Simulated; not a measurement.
# Yb4In2Ge4, PBE: a self-consistent calculation at fixed positions

Program: an electronic-structure code (development build), plane waves with its own PAW datasets. The cell is disordered. It was generated, and needn't be a real material.

## Input

Lengths are in Å, energies in eV and positions fractional. Keys for the starting density, mixing and convergence are left out.

```yaml
crystal:
  lattice:
    - [5.497289, -0.485384, 0.82934]
    - [0.491944, 6.166365, 0.132427]
    - [0.167535, -0.681602, 7.210477]
  atoms:
    - { symbol: Yb, position: [0.126406, 0.827591, 0.092538] }
    - { symbol: Yb, position: [0.869429, 0.362091, 0.952702] }
    - { symbol: Yb, position: [0.797655, 0.523526, 0.409363] }
    - { symbol: Yb, position: [0.163597, 0.138532, 0.49796] }
    - { symbol: In, position: [0.516947, 0.078204, 0.766969] }
    - { symbol: In, position: [0.689151, 0.000539, 0.377568] }
    - { symbol: Ge, position: [0.488483, 0.600656, 0.779385] }
    - { symbol: Ge, position: [0.632776, 0.783432, 0.059641] }
    - { symbol: Ge, position: [0.313325, 0.270573, 0.096907] }
    - { symbol: Ge, position: [0.90831, 0.830938, 0.751219] }
kpoints:
  mp_grid: { grid: [4, 3, 3], shift: [0.5, 0.0, 0.5] }
magnetization:
  spin_polarized: false
scf:
  occupations: { method: fermi_dirac }
  lower_state_search: "off"
hamiltonian:
  pseudopotentials: { kind: paw }
  xc: pbe
basis:
  ecutwfc: 420
```

## Result

- Free energy: -83556.2841 eV per cell, -8355.6284 eV per atom (its zero depends on the PAW datasets)
- Energy extrapolated to zero smearing: -83556.0877 eV per cell
- Valence electrons: 178
- k-points at the start of the run: 18
- Spin: not polarised

Electrons near each atom are the smooth valence density's integral over a sphere (radii in Å: Yb 1.40, In 1.40, Ge 1.40). The spheres may overlap, only waves up to 11 Å⁻¹ are summed, and the values aren't ionic charges.

| Atom | Electrons |
|---|---|
| Yb 1 | 22.17 |
| Yb 2 | 22.07 |
| Yb 3 | 22.04 |
| Yb 4 | 22.10 |
| In 5 | 11.65 |
| In 6 | 11.66 |
| Ge 7 | 12.91 |
| Ge 8 | 13.19 |
| Ge 9 | 12.88 |
| Ge 10 | 13.02 |

Long-wave Fourier components of the smooth valence density, as its integral over the cell times exp(-iG·r), in electrons:

| h k l | d, Å | Re | Im |
|---|---|---|---|
| 0 0 1 | 7.110 | 17.0 | -0.89 |
| 0 1 0 | 6.172 | 6.85 | 2.40 |
| 1 0 0 | 5.490 | 16.2 | 17.2 |
| 0 1 -1 | 4.833 | -8.64 | 15.4 |
| 1 0 1 | 4.779 | -7.23 | -15.2 |
| 0 1 1 | 4.505 | -7.13 | 14.5 |
| 1 1 0 | 4.118 | -15.8 | -29.4 |
| 1 -1 0 | 4.087 | 14.8 | -25.9 |
| 1 0 -1 | 4.012 | 3.04 | 5.73 |
| 1 -1 1 | 3.856 | -31.5 | 7.43 |
| 1 1 1 | 3.706 | 11.9 | 18.6 |
| 0 0 2 | 3.555 | 30.3 | 7.44 |
| 1 1 -1 | 3.436 | 19.5 | 3.59 |
| 1 -1 -1 | 3.296 | -8.88 | 2.64 |

This state isn't known to be the ground state.
